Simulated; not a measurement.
# F12Br2Pd2, LDA: a self-consistent calculation at fixed positions

Program: an electronic-structure code (development build), plane waves with its own PAW datasets. The cell is a known structure type with other elements put in, at an estimated volume. It was generated, and needn't be a real material.

## Input

Lengths are in Å, energies in eV and positions fractional. Keys for the starting density, mixing and convergence are left out.

```yaml
crystal:
  lattice:
    - [5.317218, 0.0, 0.0]
    - [0.0, 5.72425, 0.0]
    - [-1.695692, 0.0, 8.417268]
  atoms:
    - { symbol: F, position: [0.353, 0.061, 0.293] }
    - { symbol: F, position: [0.647, 0.561, 0.707] }
    - { symbol: F, position: [0.807, 0.902, 0.424] }
    - { symbol: F, position: [0.193, 0.402, 0.576] }
    - { symbol: F, position: [0.724, 0.46, 0.377] }
    - { symbol: F, position: [0.276, 0.96, 0.623] }
    - { symbol: F, position: [0.291, 0.014, 0.954] }
    - { symbol: F, position: [0.709, 0.514, 0.046] }
    - { symbol: F, position: [0.182, 0.428, 0.922] }
    - { symbol: F, position: [0.818, 0.928, 0.078] }
    - { symbol: Br, position: [0.453, 0.248, 0.6721] }
    - { symbol: Br, position: [0.547, 0.748, 0.3279] }
    - { symbol: Pd, position: [0.2596, 0.25, 0.0917] }
    - { symbol: Pd, position: [0.7404, 0.75, 0.9083] }
    - { symbol: F, position: [0.228, 0.547, 0.228] }
    - { symbol: F, position: [0.772, 0.047, 0.772] }
kpoints:
  mp_grid: { grid: [4, 3, 2], shift: [0.0, 0.0, 0.5] }
magnetization:
  spin_polarized: false
scf:
  occupations: { method: fermi_dirac }
  lower_state_search: "off"
hamiltonian:
  pseudopotentials: { kind: paw }
  xc: lda
basis:
  ecutwfc: 420
```

## Result

- Free energy: -28582.4532 eV per cell, -1786.4033 eV per atom (its zero depends on the PAW datasets)
- Energy extrapolated to zero smearing: -28582.2374 eV per cell
- Valence electrons: 134
- k-points at the start of the run: 8
- Spin: not polarised

Electrons near each atom are the smooth valence density's integral over a sphere (radii in Å: F 0.96, Br 1.40, Pd 1.40). The spheres may overlap, only waves up to 11 Å⁻¹ are summed, and the values aren't ionic charges.

| Atom | Electrons |
|---|---|
| F 1 | 6.63 |
| F 2 | 6.63 |
| F 3 | 6.69 |
| F 4 | 6.69 |
| F 5 | 6.58 |
| F 6 | 6.58 |
| F 7 | 6.66 |
| F 8 | 6.66 |
| F 9 | 6.70 |
| F 10 | 6.70 |
| Br 11 | 6.68 |
| Br 12 | 6.68 |
| Pd 13 | 17.85 |
| Pd 14 | 17.85 |
| F 15 | 6.61 |
| F 16 | 6.61 |

Long-wave Fourier components of the smooth valence density, as its integral over the cell times exp(-iG·r), in electrons:

| h k l | d, Å | Re | Im |
|---|---|---|---|
| 0 0 1 | 8.417 | 23.9 | 0.00 |
| 1 0 0 | 5.213 | -12.4 | 0.00 |
| 1 0 -1 | 4.884 | 16.7 | 0.00 |
| 0 1 1 | 4.733 | -4.86 | 2.94 |
| 0 1 -1 | 4.733 | 4.86 | -2.94 |
| 0 0 2 | 4.209 | 9.10 | 0.00 |
| 1 0 1 | 4.085 | -8.59 | 0.00 |
| 1 1 0 | 3.854 | -38.0 | -1.63 |
| 1 -1 0 | 3.854 | 38.0 | -1.63 |
| 1 1 -1 | 3.716 | -21.5 | -0.45 |
| 1 -1 -1 | 3.716 | 21.5 | -0.45 |
| 1 0 -2 | 3.645 | 38.7 | 0.00 |
| 0 1 2 | 3.391 | -22.4 | 2.55 |
| 0 1 -2 | 3.391 | 22.4 | -2.55 |

This state isn't known to be the ground state.
